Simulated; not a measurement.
# PbSb, r2SCAN: a self-consistent calculation at fixed positions

Program: an electronic-structure code (development build), plane waves with its own PAW datasets. The cell is a known structure type with other elements put in, then strained and with its atoms displaced. It was generated, and needn't be a real material.

## Input

Lengths are in Å, energies in eV and positions fractional. Keys for the starting density, mixing and convergence are left out.

```yaml
crystal:
  lattice:
    - [2.250914, 3.759368, -0.068946]
    - [-2.169076, 3.712119, -0.106102]
    - [0.006063, -2.581187, 3.939957]
  atoms:
    - { symbol: Pb, position: [0.01202, 0.016347, 0.008996] }
    - { symbol: Sb, position: [0.492331, 0.545206, 0.527199] }
kpoints:
  mp_grid: { grid: [5, 5, 5], shift: [0.5, 0.5, 0.0] }
magnetization:
  spin_polarized: false
scf:
  occupations: { method: fermi_dirac, width: 0.0165 }
  lower_state_search: "off"
hamiltonian:
  pseudopotentials: { kind: paw }
  xc: r2scan
basis:
  ecutwfc: 500
```

## Result

- Free energy: -18419.8342 eV per cell, -9209.9171 eV per atom (its zero depends on the PAW datasets)
- Energy extrapolated to zero smearing: -18419.8332 eV per cell
- Valence electrons: 29
- k-points at the start of the run: 63
- Spin: not polarised

Electrons near each atom are the smooth valence density's integral over a sphere (radii in Å: Pb 1.40, Sb 1.40). The spheres may overlap, only waves up to 11 Å⁻¹ are summed, and the values aren't ionic charges.

| Atom | Electrons |
|---|---|
| Pb 1 | 11.96 |
| Sb 2 | 13.04 |

Long-wave Fourier components of the smooth valence density, as its integral over the cell times exp(-iG·r), in electrons:

| h k l | d, Å | Re | Im |
|---|---|---|---|
| 0 0 1 | 3.878 | -1.21 | 1.29 |
| 1 0 0 | 3.637 | -1.37 | -1.16 |
| 1 1 -1 | 3.603 | -1.37 | -0.41 |
| 0 1 0 | 3.543 | -0.99 | 1.93 |
| 0 1 -1 | 3.219 | 17.3 | -1.43 |
| 1 0 -1 | 3.218 | 17.1 | 1.89 |
| 1 1 0 | 3.076 | 16.3 | -3.47 |
| 1 1 -2 | 2.348 | 12.4 | 0.38 |
| 1 0 1 | 2.309 | 12.2 | -1.55 |
| 0 1 1 | 2.260 | 11.2 | -3.78 |
| 1 -1 0 | 2.209 | 11.2 | 2.27 |
| 2 1 -1 | 2.189 | 11.3 | -1.08 |
| 1 2 -1 | 2.148 | 10.7 | -3.24 |
| 0 1 -2 | 2.015 | -1.50 | -0.31 |

This state isn't known to be the ground state.
